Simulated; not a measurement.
# Ni2La2, a composed functional: a self-consistent calculation at fixed positions

Program: an electronic-structure code (development build), plane waves with its own PAW datasets. The cell is a known structure type with other elements put in, at an estimated volume. It was generated, and needn't be a real material.

## Input

Lengths are in Å, energies in eV and positions fractional. Keys for the starting density, mixing and convergence are left out.

```yaml
crystal:
  lattice:
    - [3.901419, 0.0, 0.0]
    - [1.95071, -5.368818, 0.0]
    - [0.0, 0.0, -4.449657]
  atoms:
    - { symbol: Ni, position: [0.0724, 0.8552, 0.25] }
    - { symbol: Ni, position: [0.9276, 0.1448, 0.75] }
    - { symbol: La, position: [0.36178, 0.27644, 0.25] }
    - { symbol: La, position: [0.63822, 0.72356, 0.75] }
kpoints:
  mp_grid: { grid: [5, 4, 4], shift: [0.5, 0.0, 0.5] }
magnetization:
  spin_polarized: false
scf:
  occupations: { method: fermi_dirac }
  lower_state_search: "off"
hamiltonian:
  pseudopotentials: { kind: paw }
  xc: { exchange: { rpbe: 0.67, rpw86: 0.33 }, correlation: lyp }
basis:
  ecutwfc: 420
```

## Result

- Free energy: -24246.2315 eV per cell, -6061.5579 eV per atom (its zero depends on the PAW datasets)
- Energy extrapolated to zero smearing: -24246.1781 eV per cell
- Valence electrons: 58
- k-points at the start of the run: 22
- Spin: not polarised

Electrons near each atom are the smooth valence density's integral over a sphere (radii in Å: Ni 1.38, La 1.40). The spheres may overlap, only waves up to 11 Å⁻¹ are summed, and the values aren't ionic charges.

| Atom | Electrons |
|---|---|
| Ni 1 | 17.56 |
| Ni 2 | 17.56 |
| La 3 | 8.32 |
| La 4 | 8.32 |

Long-wave Fourier components of the smooth valence density, as its integral over the cell times exp(-iG·r), in electrons:

| h k l | d, Å | Re | Im |
|---|---|---|---|
| 0 1 0 | 5.369 | 17.7 | 0.00 |
| 1 1 0 | 3.667 | 19.8 | 0.00 |
| 1 0 0 | 3.667 | 19.8 | 0.00 |
| 0 1 1 | 3.426 | 13.2 | 0.00 |
| 0 1 -1 | 3.426 | -13.2 | 0.00 |
| 1 0 1 | 2.830 | -17.2 | 0.00 |
| 1 0 -1 | 2.830 | 17.2 | 0.00 |
| 1 1 1 | 2.830 | 17.2 | 0.00 |
| 1 1 -1 | 2.830 | -17.2 | 0.00 |
| 0 2 0 | 2.684 | -12.7 | 0.00 |
| 1 2 0 | 2.638 | 10.6 | 0.00 |
| 1 -1 0 | 2.638 | 10.6 | 0.00 |
| 0 2 1 | 2.299 | 24.0 | 0.00 |
| 0 2 -1 | 2.299 | -24.0 | 0.00 |

This state isn't known to be the ground state.
